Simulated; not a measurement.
# Fe4N, r2SCAN: a self-consistent calculation at fixed positions

Program: an electronic-structure code (development build), plane waves with its own PAW datasets. The cell matches entry 9004225 of the Crystallography Open Database, at 1.037 times its volume per atom.

## Input

Lengths are in Å, energies in eV and positions fractional. Keys for the starting density, mixing and convergence are left out.

```yaml
crystal:
  lattice:
    - [3.835994, 0.0, 0.0]
    - [0.0, 3.835994, 0.0]
    - [0.0, 0.0, 3.835994]
  atoms:
    - { symbol: Fe, position: [0.265, 0.265, 0.265] }
    - { symbol: Fe, position: [0.265, 0.735, 0.735] }
    - { symbol: Fe, position: [0.735, 0.735, 0.265] }
    - { symbol: Fe, position: [0.735, 0.265, 0.735] }
    - { symbol: "N", position: [0.0, 0.0, 0.0] }
kpoints:
  mp_grid: { grid: [5, 5, 5], shift: [0.5, 0.5, 0.5] }
magnetization:
  spin_polarized: false
scf:
  occupations: { method: fermi_dirac }
  lower_state_search: "off"
hamiltonian:
  pseudopotentials: { kind: paw }
  xc: r2scan
basis:
  ecutwfc: 500
```

## Result

- Free energy: -18323.7418 eV per cell, -3664.7484 eV per atom (its zero depends on the PAW datasets)
- Energy extrapolated to zero smearing: -18323.5957 eV per cell
- Valence electrons: 69
- k-points at the start of the run: 10
- Spin: not polarised

Electrons near each atom are the smooth valence density's integral over a sphere (radii in Å: Fe 1.40, N 1.02). The spheres may overlap, only waves up to 11 Å⁻¹ are summed, and the values aren't ionic charges.

| Atom | Electrons |
|---|---|
| Fe 1 | 16.20 |
| Fe 2 | 16.20 |
| Fe 3 | 16.20 |
| Fe 4 | 16.20 |
| N 5 | 5.36 |

Long-wave Fourier components of the smooth valence density, as the integral over the cell of the density times exp(-iG·r), in electrons:

| h k l | d, Å | Re | Im |
|---|---|---|---|
| 0 0 1 | 3.836 | -1.01 | 0.00 |
| 0 1 0 | 3.836 | -1.01 | 0.00 |
| 1 0 0 | 3.836 | -1.01 | 0.00 |
| 0 1 1 | 2.712 | 3.44 | 0.00 |
| 0 1 -1 | 2.712 | 3.44 | 0.00 |
| 1 0 1 | 2.712 | 3.44 | 0.00 |
| 1 0 -1 | 2.712 | 3.44 | 0.00 |
| 1 1 0 | 2.712 | 3.44 | 0.00 |
| 1 -1 0 | 2.712 | 3.44 | 0.00 |
| 1 1 1 | 2.215 | 2.45 | 36.2 |
| 1 1 -1 | 2.215 | 2.45 | -36.2 |
| 1 -1 1 | 2.215 | 2.45 | -36.2 |
| 1 -1 -1 | 2.215 | 2.45 | 36.2 |
| 0 0 2 | 1.918 | -29.6 | 0.00 |

This state isn't known to be the ground state. Spin polarisation was switched off, and a magnetic state may lie much lower.
